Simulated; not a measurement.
# ReSe, a composed functional: a self-consistent calculation at fixed positions

Program: an electronic-structure code (development build), plane waves with its own PAW datasets. The cell is a known structure type with other elements put in, then strained and with its atoms displaced. It was generated, and needn't be a real material.

## Input

Lengths are in Å, energies in eV and positions fractional. Keys for the starting density, mixing and convergence are left out.

```yaml
crystal:
  lattice:
    - [0.051448, 3.133581, 3.194504]
    - [2.93363, 0.170524, 3.075428]
    - [3.015125, 3.095999, 0.089029]
  atoms:
    - { symbol: Re, position: [0.992828, 0.001643, 0.014342] }
    - { symbol: Se, position: [0.285923, 0.195426, 0.248162] }
kpoints:
  mp_grid: { grid: [5, 5, 5], shift: [0.5, 0.0, 0.0] }
magnetization:
  spin_polarized: false
scf:
  occupations: { method: fermi_dirac }
  lower_state_search: "off"
hamiltonian:
  pseudopotentials: { kind: paw }
  xc: { exchange: { pbe: 0.76, rpbe: 0.24 }, correlation: pbe }
basis:
  ecutwfc: 420
```

## Result

- Free energy: -16338.9718 eV per cell, -8169.4859 eV per atom (its zero depends on the PAW datasets)
- Energy extrapolated to zero smearing: -16338.9260 eV per cell
- Valence electrons: 31
- k-points at the start of the run: 63
- Spin: not polarised

Electrons near each atom are the smooth valence density's integral over a sphere (radii in Å: Re 1.40, Se 1.40). The spheres may overlap, only waves up to 11 Å⁻¹ are summed, and the values aren't ionic charges.

| Atom | Electrons |
|---|---|
| Re 1 | 13.30 |
| Se 2 | 15.08 |

Long-wave Fourier components of the smooth valence density, as its integral over the cell times exp(-iG·r), in electrons:

| h k l | d, Å | Re | Im |
|---|---|---|---|
| 1 1 1 | 3.605 | 8.12 | 11.4 |
| 1 0 0 | 3.522 | 6.83 | -11.1 |
| 0 0 1 | 3.473 | 9.47 | -12.6 |
| 0 1 0 | 3.346 | 12.9 | -10.9 |
| 1 1 0 | 3.085 | -2.47 | -0.97 |
| 1 0 1 | 3.022 | -2.34 | 1.94 |
| 0 1 1 | 2.946 | -2.00 | -4.50 |
| 2 1 1 | 2.236 | 14.1 | -0.89 |
| 1 1 2 | 2.159 | 13.5 | 0.40 |
| 1 0 -1 | 2.144 | 13.2 | -1.24 |
| 1 2 1 | 2.118 | 12.4 | 3.39 |
| 0 1 -1 | 2.089 | 12.6 | 3.03 |
| 1 -1 0 | 2.064 | 11.6 | -4.04 |
| 2 2 1 | 1.886 | 5.90 | -7.11 |

This state isn't known to be the ground state.
